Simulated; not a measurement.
# S4HgIn2, a composed functional: a self-consistent calculation at fixed positions

Program: an electronic-structure code (development build), plane waves with its own PAW datasets. The cell is a known structure type with other elements put in, then strained and with its atoms displaced. It was generated, and needn't be a real material.

## Input

Lengths are in Å, energies in eV and positions fractional. Keys for the starting density, mixing and convergence are left out.

```yaml
crystal:
  lattice:
    - [-0.00297, 5.528286, 0.02152]
    - [5.55641, -0.00297, 0.006285]
    - [2.770287, 2.74063, -5.666371]
  atoms:
    - { symbol: S, position: [0.363938, 0.397501, 0.729087] }
    - { symbol: S, position: [0.597104, 0.093041, 0.276166] }
    - { symbol: S, position: [0.90684, 0.864278, 0.730752] }
    - { symbol: S, position: [0.133022, 0.629828, 0.276895] }
    - { symbol: Hg, position: [0.993377, 0.994167, 0.007096] }
    - { symbol: In, position: [0.744676, 0.251459, 0.503594] }
    - { symbol: In, position: [0.485529, 0.500348, 0.001623] }
kpoints:
  mp_grid: { grid: [2, 2, 2], shift: [0, 0, 0] }
magnetization:
  spin_polarized: false
scf:
  occupations: { method: fermi_dirac, width: 0.0128 }
hamiltonian:
  pseudopotentials: { kind: paw }
  xc:
    exchange: pbe
    correlation: pbe
    exx: [{ coeff: 0.351, omega: 0.931 }, { coeff: 0.085 }]
basis:
  ecutwfc: 420
```

## Result

The hybrid ran on the mesh above. Its free energy and density were then corrected to a 4×4×3 mesh, by adding the change that a PBE run showed between the two meshes.

- Free energy: -28636.0529 eV per cell, -4090.8647 eV per atom (its zero depends on the PAW datasets)
- Valence electrons: 70
- k-points at the start of the run: 8
- Spin: not polarised

Electrons near each atom are the smooth valence density's integral over a sphere (radii in Å: S 1.32, Hg 1.40, In 1.40). The spheres may overlap, only waves up to 11 Å⁻¹ are summed, and the values aren't ionic charges.

| Atom | Electrons |
|---|---|
| S 1 | 5.37 |
| S 2 | 5.35 |
| S 3 | 5.33 |
| S 4 | 5.36 |
| Hg 5 | 18.70 |
| In 6 | 11.53 |
| In 7 | 11.46 |

Long-wave Fourier components of the smooth valence density, as the integral over the cell of the density times exp(-iG·r), in electrons:

| h k l | d, Å | Re | Im |
|---|---|---|---|
| 0 0 1 | 5.680 | 14.4 | -0.58 |
| 0 1 0 | 4.996 | 6.25 | -8.08 |
| 0 1 1 | 4.987 | 6.74 | 8.68 |
| 1 0 0 | 4.986 | 6.12 | 8.28 |
| 1 0 1 | 4.956 | 6.63 | -9.28 |
| 1 -1 0 | 3.921 | 14.6 | 0.50 |
| 1 1 1 | 3.917 | 14.6 | 0.88 |
| 1 1 0 | 3.235 | 29.0 | 13.7 |
| 1 -1 -1 | 3.233 | 29.1 | -9.70 |
| 1 -1 1 | 3.221 | 29.7 | 11.9 |
| 1 1 2 | 3.214 | 28.9 | -11.3 |
| 1 0 -1 | 3.135 | 5.55 | -8.05 |
| 0 1 -1 | 3.132 | 4.98 | 9.33 |
| 0 1 2 | 3.126 | 4.63 | -8.75 |

This state isn't known to be the ground state.
